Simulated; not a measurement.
# Pt2HoSi2, PBE: a self-consistent calculation at fixed positions

Program: an electronic-structure code (development build), plane waves with its own PAW datasets. The cell is a known structure type with other elements put in, then strained and with its atoms displaced. It was generated, and needn't be a real material.

## Input

Lengths are in Å, energies in eV and positions fractional. Keys for the starting density, mixing and convergence are left out.

```yaml
crystal:
  lattice:
    - [-0.027461, 4.260152, -0.088683]
    - [4.129893, -0.027461, -0.009364]
    - [2.062009, 2.218554, -5.036932]
  atoms:
    - { symbol: Pt, position: [0.761884, 0.296491, 0.461966] }
    - { symbol: Pt, position: [0.273895, 0.745336, 0.482304] }
    - { symbol: Ho, position: [0.002252, 0.006319, 0.017632] }
    - { symbol: Si, position: [0.415762, 0.403359, 0.25192] }
    - { symbol: Si, position: [0.572338, 0.550209, 0.783544] }
kpoints:
  mp_grid: { grid: [5, 5, 4], shift: [0.5, 0.0, 0.5] }
magnetization:
  spin_polarized: false
scf:
  occupations: { method: fermi_dirac }
  lower_state_search: "off"
hamiltonian:
  pseudopotentials: { kind: paw }
  xc: pbe
basis:
  ecutwfc: 420
```

## Result

- Free energy: -37638.4274 eV per cell, -7527.6855 eV per atom (its zero depends on the PAW datasets)
- Energy extrapolated to zero smearing: -37638.0646 eV per cell
- Valence electrons: 65
- k-points at the start of the run: 50
- Spin: not polarised

Electrons near each atom are the smooth valence density's integral over a sphere (radii in Å: Pt 1.40, Ho 1.40, Si 1.40). The spheres may overlap, only waves up to 11 Å⁻¹ are summed, and the values aren't ionic charges.

| Atom | Electrons |
|---|---|
| Pt 1 | 17.29 |
| Pt 2 | 17.24 |
| Ho 3 | 18.98 |
| Si 4 | 4.24 |
| Si 5 | 3.61 |

Long-wave Fourier components of the smooth valence density, as its integral over the cell times exp(-iG·r), in electrons:

| h k l | d, Å | Re | Im |
|---|---|---|---|
| 0 0 1 | 4.985 | -11.3 | -7.18 |
| 1 0 1 | 3.975 | 16.4 | -1.67 |
| 1 0 0 | 3.858 | 11.4 | -0.23 |
| 0 1 1 | 3.822 | 16.1 | -2.32 |
| 0 1 0 | 3.809 | 8.21 | -0.55 |
| 1 -1 0 | 2.984 | -5.59 | -0.30 |
| 1 1 1 | 2.945 | -6.37 | -0.63 |
| 1 0 2 | 2.674 | 10.1 | -3.90 |
| 0 1 2 | 2.595 | 12.1 | -3.38 |
| 1 -1 1 | 2.590 | 29.9 | 2.39 |
| 0 1 -1 | 2.583 | 16.4 | -0.32 |
| 1 1 2 | 2.572 | 29.4 | -1.30 |
| 1 0 -1 | 2.568 | 12.0 | 1.34 |
| 1 -1 -1 | 2.532 | 29.6 | -1.16 |

This state isn't known to be the ground state.
